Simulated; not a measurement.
# Bi6H6N4Zn, PBE: a self-consistent calculation at fixed positions

Program: an electronic-structure code (development build), plane waves with its own PAW datasets. The cell is a crystal's, with a point defect. It was generated, and needn't be a real material.

## Input

Lengths are in Å, energies in eV and positions fractional. Keys for the starting density, mixing and convergence are left out.

```yaml
crystal:
  lattice:
    - [6.686771, -0.069673, 0.024027]
    - [-0.073326, 6.965396, -0.034426]
    - [-0.865559, -0.019441, 5.892821]
  atoms:
    - { symbol: Bi, position: [0.061715, 0.25571, 0.307581] }
    - { symbol: Bi, position: [0.934169, 0.756926, 0.666425] }
    - { symbol: H, position: [0.818592, 0.250697, 0.872785] }
    - { symbol: H, position: [0.182297, 0.752937, 0.104394] }
    - { symbol: "N", position: [0.326026, 0.242634, 0.52962] }
    - { symbol: "N", position: [0.67998, 0.749701, 0.45048] }
    - { symbol: Bi, position: [0.224556, 0.2545, 0.839552] }
    - { symbol: Bi, position: [0.754332, 0.750103, 0.133094] }
    - { symbol: "N", position: [0.775326, 0.248277, 0.04413] }
    - { symbol: "N", position: [0.227172, 0.766391, 0.967654] }
    - { symbol: Bi, position: [0.498739, 0.002188, 0.52321] }
    - { symbol: Bi, position: [0.493065, 0.499099, 0.498417] }
    - { symbol: H, position: [0.707739, 0.127327, 0.054819] }
    - { symbol: H, position: [0.307778, 0.629621, 0.956589] }
    - { symbol: H, position: [0.3085, 0.862708, 0.952019] }
    - { symbol: H, position: [0.684641, 0.378457, 0.04814] }
    - { symbol: Zn, position: [0.880805, 0.170026, 0.665572] }
kpoints:
  mp_grid: { grid: [3, 3, 3], shift: [0.0, 0.5, 0.5] }
magnetization:
  spin_polarized: false
scf:
  occupations: { method: fermi_dirac }
  lower_state_search: "off"
hamiltonian:
  pseudopotentials: { kind: paw }
  xc: pbe
basis:
  ecutwfc: 420
```

## Result

- Free energy: -79316.5860 eV per cell, -4665.6815 eV per atom (its zero depends on the PAW datasets)
- Energy extrapolated to zero smearing: -79316.4869 eV per cell
- Valence electrons: 128
- k-points at the start of the run: 14
- Spin: not polarised

Electrons near each atom are the smooth valence density's integral over a sphere (radii in Å: Bi 1.40, H 0.66, N 1.02, Zn 1.40). The spheres may overlap, only waves up to 11 Å⁻¹ are summed, and the values aren't ionic charges.

| Atom | Electrons |
|---|---|
| Bi 1 | 13.05 |
| Bi 2 | 13.02 |
| H 3 | 0.95 |
| H 4 | 1.19 |
| N 5 | 5.19 |
| N 6 | 5.15 |
| Bi 7 | 13.10 |
| Bi 8 | 12.99 |
| N 9 | 5.44 |
| N 10 | 5.68 |
| Bi 11 | 13.00 |
| Bi 12 | 12.95 |
| H 13 | 1.09 |
| H 14 | 0.81 |
| H 15 | 1.30 |
| H 16 | 0.81 |
| Zn 17 | 11.71 |

Long-wave Fourier components of the smooth valence density, as its integral over the cell times exp(-iG·r), in electrons:

| h k l | d, Å | Re | Im |
|---|---|---|---|
| 0 1 0 | 6.964 | 5.75 | -9.88 |
| 1 0 0 | 6.618 | 5.29 | 7.34 |
| 0 0 1 | 5.896 | -21.3 | 10.5 |
| 1 -1 0 | 4.851 | 24.7 | 11.9 |
| 1 0 -1 | 4.750 | 7.53 | -7.80 |
| 1 1 0 | 4.745 | -17.0 | -4.05 |
| 0 1 -1 | 4.521 | -8.07 | -1.57 |
| 0 1 1 | 4.478 | 3.35 | 11.4 |
| 1 0 1 | 4.121 | 21.1 | 3.06 |
| 1 -1 -1 | 3.939 | -15.0 | -0.47 |
| 1 1 -1 | 3.909 | 17.2 | -7.63 |
| 1 -1 1 | 3.579 | -0.60 | -5.03 |
| 1 1 1 | 3.515 | -7.77 | 4.78 |
| 0 2 0 | 3.482 | -39.5 | -5.45 |

This state isn't known to be the ground state.
